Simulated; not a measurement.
# Li2SbAu, PBEsol: a self-consistent calculation at fixed positions

Program: an electronic-structure code (development build), plane waves with its own PAW datasets. The cell is a known structure type with other elements put in, at an estimated volume, with no exact symmetry. It was generated, and needn't be a real material.

## Input

Lengths are in Å, energies in eV and positions fractional. Keys for the starting density, mixing and convergence are left out.

```yaml
crystal:
  lattice:
    - [-0.06469953, 3.35557093, 3.3677759]
    - [3.30500102, 0.00348699, 3.29959038]
    - [3.37709135, 3.35947575, -0.06860435]
  atoms:
    - { symbol: Li, position: [0.21686, 0.265191, 0.248258] }
    - { symbol: Li, position: [0.493367, 0.454689, 0.499708] }
    - { symbol: Sb, position: [0.055454, 0.985755, 0.954653] }
    - { symbol: Au, position: [0.746378, 0.737873, 0.731995] }
kpoints:
  mp_grid: { grid: [5, 5, 5], shift: [0.0, 0.0, 0.5] }
magnetization:
  spin_polarized: false
scf:
  occupations: { method: fermi_dirac, width: 0.1116 }
  lower_state_search: "off"
hamiltonian:
  pseudopotentials: { kind: paw }
  xc: pbesol
basis:
  ecutwfc: 420
```

## Result

- Free energy: -19823.1485 eV per cell, -4955.7871 eV per atom (its zero depends on the PAW datasets)
- Energy extrapolated to zero smearing: -19823.1415 eV per cell
- Valence electrons: 40
- k-points at the start of the run: 63
- Spin: not polarised

Electrons near each atom are the smooth valence density's integral over a sphere (radii in Å: Li 1.40, Sb 1.40, Au 1.40). The spheres may overlap, only waves up to 11 Å⁻¹ are summed, and the values aren't ionic charges.

| Atom | Electrons |
|---|---|
| Li 1 | 2.63 |
| Li 2 | 2.59 |
| Sb 3 | 13.14 |
| Au 4 | 17.82 |

Long-wave Fourier components of the smooth valence density, as the integral over the cell of the density times exp(-iG·r), in electrons:

| h k l | d, Å | Re | Im |
|---|---|---|---|
| 0 0 1 | 3.941 | 6.63 | 15.1 |
| 1 0 0 | 3.935 | 8.15 | 8.39 |
| 1 1 1 | 3.836 | 11.3 | -12.0 |
| 0 1 0 | 3.831 | 7.29 | 12.3 |
| 0 1 1 | 3.371 | -3.66 | 1.87 |
| 1 1 0 | 3.366 | -3.49 | -3.36 |
| 1 0 1 | 3.356 | -2.98 | -2.72 |
| 1 0 -1 | 2.432 | 18.4 | -4.70 |
| 1 1 2 | 2.381 | 18.4 | 5.80 |
| 0 1 -1 | 2.377 | 19.1 | -1.40 |
| 2 1 1 | 2.376 | 18.6 | 1.03 |
| 1 -1 0 | 2.376 | 18.6 | -3.35 |
| 1 2 1 | 2.335 | 18.2 | 4.29 |
| 0 1 2 | 2.056 | 5.59 | -2.23 |

This state isn't known to be the ground state.
